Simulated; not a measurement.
# Be2CB5, PBE: a self-consistent calculation at fixed positions

Program: an electronic-structure code (development build), plane waves with its own PAW datasets. The cell is disordered. It was generated, and needn't be a real material.

## Input

Lengths are in Å, energies in eV and positions fractional. Keys for the starting density, mixing and convergence are left out.

```yaml
crystal:
  lattice:
    - [3.238413, -0.111661, -0.302141]
    - [-0.093073, 3.871049, 0.432443]
    - [0.178141, -0.370156, 4.122739]
  atoms:
    - { symbol: Be, position: [0.686195, 0.430496, 0.916003] }
    - { symbol: Be, position: [0.359689, 0.851394, 0.850653] }
    - { symbol: C, position: [0.352464, 0.221331, 0.51419] }
    - { symbol: B, position: [0.666815, 0.62908, 0.481696] }
    - { symbol: B, position: [0.15721, 0.670144, 0.262995] }
    - { symbol: B, position: [0.179592, 0.231407, 0.092625] }
    - { symbol: B, position: [0.865615, 0.051515, 0.669739] }
    - { symbol: B, position: [0.67782, 0.032732, 0.230262] }
kpoints:
  mp_grid: { grid: [6, 5, 4], shift: [0.0, 0.5, 0.5] }
magnetization:
  spin_polarized: false
scf:
  occupations: { method: fermi_dirac }
  lower_state_search: "off"
hamiltonian:
  pseudopotentials: { kind: paw }
  xc: pbe
basis:
  ecutwfc: 420
```

## Result

- Free energy: -1207.0541 eV per cell, -150.8818 eV per atom (its zero depends on the PAW datasets)
- Energy extrapolated to zero smearing: -1207.0163 eV per cell
- Valence electrons: 23
- k-points at the start of the run: 60
- Spin: not polarised

Electrons near each atom are the smooth valence density's integral over a sphere (radii in Å: Be 1.31, C 1.06, B 1.15). The spheres may overlap, only waves up to 11 Å⁻¹ are summed, and the values aren't ionic charges.

| Atom | Electrons |
|---|---|
| Be 1 | 2.95 |
| Be 2 | 3.08 |
| C 3 | 3.96 |
| B 4 | 3.29 |
| B 5 | 3.07 |
| B 6 | 3.35 |
| B 7 | 3.23 |
| B 8 | 3.32 |

Long-wave Fourier components of the smooth valence density, as its integral over the cell times exp(-iG·r), in electrons:

| h k l | d, Å | Re | Im |
|---|---|---|---|
| 0 0 1 | 4.138 | -2.50 | -1.80 |
| 0 1 0 | 3.887 | 1.83 | -2.27 |
| 1 0 0 | 3.244 | -1.16 | -0.68 |
| 0 1 1 | 2.858 | 0.60 | 0.74 |
| 0 1 -1 | 2.808 | -0.49 | -0.29 |
| 1 0 -1 | 2.611 | 2.19 | -0.16 |
| 1 -1 0 | 2.577 | 1.60 | 0.06 |
| 1 0 1 | 2.498 | 0.45 | -0.39 |
| 1 1 0 | 2.412 | -1.37 | 1.00 |
| 1 -1 -1 | 2.236 | -1.73 | 0.14 |
| 1 -1 1 | 2.142 | -1.13 | 1.84 |
| 1 1 -1 | 2.105 | 0.15 | -1.12 |
| 0 0 2 | 2.069 | 0.74 | -0.93 |
| 1 1 1 | 2.063 | 1.44 | 0.06 |

This state isn't known to be the ground state.
